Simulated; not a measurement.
# In2Te4Ag2, HSE06: a self-consistent calculation at fixed positions

Program: an electronic-structure code (development build), plane waves with its own PAW datasets. The cell is strained, with displaced atoms. It was generated, and needn't be a real material.

## Input

Lengths are in Å, energies in eV and positions fractional. Keys for the starting density, mixing and convergence are left out.

```yaml
crystal:
  lattice:
    - [-1.3e-05, 6.359372, -0.000293]
    - [6.359796, -1.3e-05, 0.000137]
    - [3.179757, 3.179966, -6.211643]
  atoms:
    - { symbol: In, position: [0.539452, 0.542181, 0.948396] }
    - { symbol: In, position: [0.307772, 0.772555, 0.439905] }
    - { symbol: Te, position: [0.382147, 0.418514, 0.723646] }
    - { symbol: Te, position: [0.600212, 0.092237, 0.272266] }
    - { symbol: Te, position: [0.882798, 0.899256, 0.721441] }
    - { symbol: Te, position: [0.127283, 0.587805, 0.225373] }
    - { symbol: Ag, position: [0.006202, 0.0067, 0.984627] }
    - { symbol: Ag, position: [0.751419, 0.228259, 0.503754] }
kpoints:
  mp_grid: { grid: [2, 2, 2], shift: [0, 0, 0] }
magnetization:
  spin_polarized: false
scf:
  occupations: { method: gaussian, width: 0.0101 }
hamiltonian:
  pseudopotentials: { kind: paw }
  xc: hse06
basis:
  ecutwfc: 420
```

## Result

The hybrid ran on the mesh above. Its free energy and density were then corrected to a 3×3×3 mesh, by adding the change that a PBE run showed between the two meshes.

- Free energy: -54328.8572 eV per cell, -6791.1071 eV per atom (its zero depends on the PAW datasets)
- Valence electrons: 128
- k-points at the start of the run: 8
- Spin: not polarised

Electrons near each atom are the smooth valence density's integral over a sphere (radii in Å: In 1.40, Te 1.40, Ag 1.40). The spheres may overlap, only waves up to 11 Å⁻¹ are summed, and the values aren't ionic charges.

| Atom | Electrons |
|---|---|
| In 1 | 11.55 |
| In 2 | 11.77 |
| Te 3 | 14.26 |
| Te 4 | 14.43 |
| Te 5 | 14.31 |
| Te 6 | 14.18 |
| Ag 7 | 18.03 |
| Ag 8 | 18.23 |

Long-wave Fourier components of the smooth valence density, as its integral over the cell times exp(-iG·r), in electrons:

| h k l | d, Å | Re | Im |
|---|---|---|---|
| 0 0 1 | 6.212 | -4.42 | 1.40 |
| 0 1 0 | 5.661 | 9.11 | -2.76 |
| 1 0 1 | 5.661 | 6.50 | -7.05 |
| 0 1 1 | 5.661 | 1.61 | 7.52 |
| 1 0 0 | 5.661 | 1.19 | 6.88 |
| 1 -1 0 | 4.497 | 0.43 | 12.4 |
| 1 1 1 | 4.497 | -0.97 | 7.39 |
| 1 -1 1 | 3.643 | 40.9 | 45.5 |
| 1 1 2 | 3.643 | 53.7 | -36.0 |
| 1 1 0 | 3.643 | 42.9 | 34.2 |
| 1 -1 -1 | 3.642 | 40.4 | -53.3 |
| 1 0 2 | 3.470 | 7.44 | 1.55 |
| 0 1 -1 | 3.470 | -0.87 | 11.2 |
| 0 1 2 | 3.470 | 6.95 | -3.48 |

This state isn't known to be the ground state.
